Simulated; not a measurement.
# LaO4BrBi2, a composed functional: a self-consistent calculation at fixed positions

Program: an electronic-structure code (development build), plane waves with its own PAW datasets. The cell is a known structure type with other elements put in, at an estimated volume. It was generated, and needn't be a real material.

## Input

Lengths are in Å, energies in eV and positions fractional. Keys for the starting density, mixing and convergence are left out.

```yaml
crystal:
  lattice:
    - [3.919995, 0.0, 0.0]
    - [0.0, 3.919995, 0.0]
    - [0.0, 0.0, 9.251252]
  atoms:
    - { symbol: La, position: [0.0, 0.0, 0.0] }
    - { symbol: O, position: [0.5, 0.0, 0.846] }
    - { symbol: O, position: [0.0, 0.5, 0.846] }
    - { symbol: O, position: [0.5, 0.0, 0.154] }
    - { symbol: O, position: [0.0, 0.5, 0.154] }
    - { symbol: Br, position: [0.0, 0.0, 0.5] }
    - { symbol: Bi, position: [0.5, 0.5, 0.7271] }
    - { symbol: Bi, position: [0.5, 0.5, 0.2729] }
kpoints:
  mp_grid: { grid: [3, 3, 1], shift: [0, 0, 0] }
magnetization:
  spin_polarized: false
scf:
  occupations: { method: fermi_dirac, width: 0.0157 }
hamiltonian:
  pseudopotentials: { kind: paw }
  xc:
    exchange: pbe
    correlation: pbe
    exx: [{ coeff: 0.212, omega: 1.12 }, { coeff: 0.096 }]
basis:
  ecutwfc: 420
```

## Result

The hybrid ran on the mesh above. Its free energy and density were then corrected to a 5×5×2 mesh, by adding the change that a PBE run showed between the two meshes.

- Free energy: -36107.9381 eV per cell, -4513.4923 eV per atom (its zero depends on the PAW datasets)
- Valence electrons: 72
- k-points at the start of the run: 3
- Spin: not polarised

Electrons near each atom are the smooth valence density's integral over a sphere (radii in Å: La 1.40, O 0.95, Br 1.40, Bi 1.40). The spheres may overlap, only waves up to 11 Å⁻¹ are summed, and the values aren't ionic charges.

| Atom | Electrons |
|---|---|
| La 1 | 8.35 |
| O 2 | 5.73 |
| O 3 | 5.73 |
| O 4 | 5.73 |
| O 5 | 5.73 |
| Br 6 | 6.08 |
| Bi 7 | 12.68 |
| Bi 8 | 12.68 |

Long-wave Fourier components of the smooth valence density, as its integral over the cell times exp(-iG·r), in electrons:

| h k l | d, Å | Re | Im |
|---|---|---|---|
| 0 0 1 | 9.251 | 12.6 | 0.00 |
| 0 0 2 | 4.626 | -16.9 | 0.00 |
| 0 1 0 | 3.920 | -9.42 | 0.00 |
| 1 0 0 | 3.920 | -9.42 | 0.00 |
| 0 1 1 | 3.609 | 4.32 | 0.00 |
| 0 1 -1 | 3.609 | 4.32 | 0.00 |
| 1 0 1 | 3.609 | 4.32 | 0.00 |
| 1 0 -1 | 3.609 | 4.32 | 0.00 |
| 0 0 3 | 3.084 | -9.97 | 0.00 |
| 0 1 2 | 2.991 | 21.9 | 0.00 |
| 0 1 -2 | 2.991 | 21.9 | 0.00 |
| 1 0 2 | 2.991 | 21.9 | 0.00 |
| 1 0 -2 | 2.991 | 21.9 | 0.00 |
| 1 1 0 | 2.772 | 3.06 | 0.00 |

This state isn't known to be the ground state.
